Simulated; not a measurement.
# LaZnGe, a composed functional: a self-consistent calculation at fixed positions

Program: an electronic-structure code (development build), plane waves with its own PAW datasets. The cell is a known structure type with other elements put in, then strained and with its atoms displaced. It was generated, and needn't be a real material.

## Input

Lengths are in Å, energies in eV and positions fractional. Keys for the starting density, mixing and convergence are left out.

```yaml
crystal:
  lattice:
    - [0.045414, 3.38747, 3.343208]
    - [3.305449, 0.094683, 3.29394]
    - [3.370085, 3.402837, 0.030047]
  atoms:
    - { symbol: La, position: [0.799338, 0.792019, 0.657803] }
    - { symbol: Zn, position: [0.340532, 0.244441, 0.24803] }
    - { symbol: Ge, position: [0.002077, 0.96293, 0.000385] }
kpoints:
  mp_grid: { grid: [5, 5, 5], shift: [0.0, 0.0, 0.5] }
magnetization:
  spin_polarized: false
scf:
  occupations: { method: fermi_dirac }
  lower_state_search: "off"
hamiltonian:
  pseudopotentials: { kind: paw }
  xc:
    exchange: { pbe: { weight: 1.0, kappa: 1.105, mu: 0.1831 } }
    correlation: pbesol
basis:
  ecutwfc: 420
```

## Result

- Free energy: -13824.3223 eV per cell, -4608.1074 eV per atom (its zero depends on the PAW datasets)
- Energy extrapolated to zero smearing: -13824.2837 eV per cell
- Valence electrons: 37
- k-points at the start of the run: 63
- Spin: not polarised

Electrons near each atom are the smooth valence density's integral over a sphere (radii in Å: La 1.40, Zn 1.40, Ge 1.40). The spheres may overlap, only waves up to 11 Å⁻¹ are summed, and the values aren't ionic charges.

| Atom | Electrons |
|---|---|
| La 1 | 8.39 |
| Zn 2 | 11.22 |
| Ge 3 | 13.18 |

Long-wave Fourier components of the smooth valence density, as its integral over the cell times exp(-iG·r), in electrons:

| h k l | d, Å | Re | Im |
|---|---|---|---|
| 1 1 1 | 3.900 | 15.6 | 4.84 |
| 0 0 1 | 3.854 | 7.97 | -4.81 |
| 1 0 0 | 3.831 | 7.63 | -2.71 |
| 0 1 0 | 3.756 | 12.4 | -1.50 |
| 1 0 1 | 3.346 | -1.79 | 3.30 |
| 0 1 1 | 3.314 | -3.31 | 0.46 |
| 1 1 0 | 3.303 | -1.53 | 9.28 |
| 1 1 2 | 2.394 | 16.5 | -0.51 |
| 2 1 1 | 2.379 | 13.8 | -5.51 |
| 1 0 -1 | 2.347 | 15.7 | -5.85 |
| 1 2 1 | 2.332 | 16.0 | -0.41 |
| 0 1 -1 | 2.323 | 16.6 | 0.37 |
| 1 -1 0 | 2.316 | 16.1 | -6.14 |
| 2 1 2 | 2.045 | 1.01 | -0.09 |

This state isn't known to be the ground state.
